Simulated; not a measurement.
# Ta2Bi3, a composed functional: a self-consistent calculation at fixed positions

Program: an electronic-structure code (development build), plane waves with its own PAW datasets. The cell is a known structure type with other elements put in, at an estimated volume. It was generated, and needn't be a real material.

## Input

Lengths are in Å, energies in eV and positions fractional. Keys for the starting density, mixing and convergence are left out.

```yaml
crystal:
  lattice:
    - [4.045573, 0.0, 0.0]
    - [-2.022787, 3.503571, 0.0]
    - [-2.022787, 1.167857, 9.506307]
  atoms:
    - { symbol: Ta, position: [0.6, 0.4, 0.8] }
    - { symbol: Ta, position: [0.4, 0.6, 0.2] }
    - { symbol: Bi, position: [0.789, 0.211, 0.367] }
    - { symbol: Bi, position: [0.211, 0.789, 0.633] }
    - { symbol: Bi, position: [0.0, 0.0, 0.0] }
kpoints:
  mp_grid: { grid: [5, 5, 2], shift: [0.5, 0.5, 0.0] }
magnetization:
  spin_polarized: false
scf:
  occupations: { method: fermi_dirac }
  lower_state_search: "off"
hamiltonian:
  pseudopotentials: { kind: paw }
  xc:
    exchange: { pbe: { weight: 1.0, kappa: 0.936, mu: 0.2427 } }
    correlation: lda
basis:
  ecutwfc: 420
```

## Result

- Free energy: -57722.7832 eV per cell, -11544.5566 eV per atom (its zero depends on the PAW datasets)
- Energy extrapolated to zero smearing: -57722.6914 eV per cell
- Valence electrons: 71
- k-points at the start of the run: 18
- Spin: not polarised

Electrons near each atom are the smooth valence density's integral over a sphere (radii in Å: Ta 1.40, Bi 1.40). The spheres may overlap, only waves up to 11 Å⁻¹ are summed, and the values aren't ionic charges.

| Atom | Electrons |
|---|---|
| Ta 1 | 11.07 |
| Ta 2 | 11.07 |
| Bi 3 | 13.08 |
| Bi 4 | 13.08 |
| Bi 5 | 13.08 |

Long-wave Fourier components of the smooth valence density, as its integral over the cell times exp(-iG·r), in electrons:

| h k l | d, Å | Re | Im |
|---|---|---|---|
| 0 0 1 | 9.506 | 2.63 | 0.00 |
| 0 0 2 | 4.753 | -6.56 | 0.00 |
| 0 1 0 | 3.477 | 1.23 | 0.00 |
| 1 0 0 | 3.477 | 1.23 | 0.00 |
| 1 -1 -1 | 3.477 | 1.23 | 0.00 |
| 0 1 1 | 3.402 | -2.24 | 0.00 |
| 1 0 -1 | 3.402 | -2.24 | 0.00 |
| 1 -1 0 | 3.402 | -2.25 | 0.00 |
| 0 0 3 | 3.169 | 10.9 | 0.00 |
| 1 0 1 | 3.144 | 6.53 | 0.00 |
| 0 1 -1 | 3.144 | 6.53 | 0.00 |
| 1 -1 -2 | 3.144 | 6.52 | 0.00 |
| 0 1 2 | 2.985 | 35.7 | 0.00 |
| 1 0 -2 | 2.985 | 35.7 | 0.00 |

This state isn't known to be the ground state.
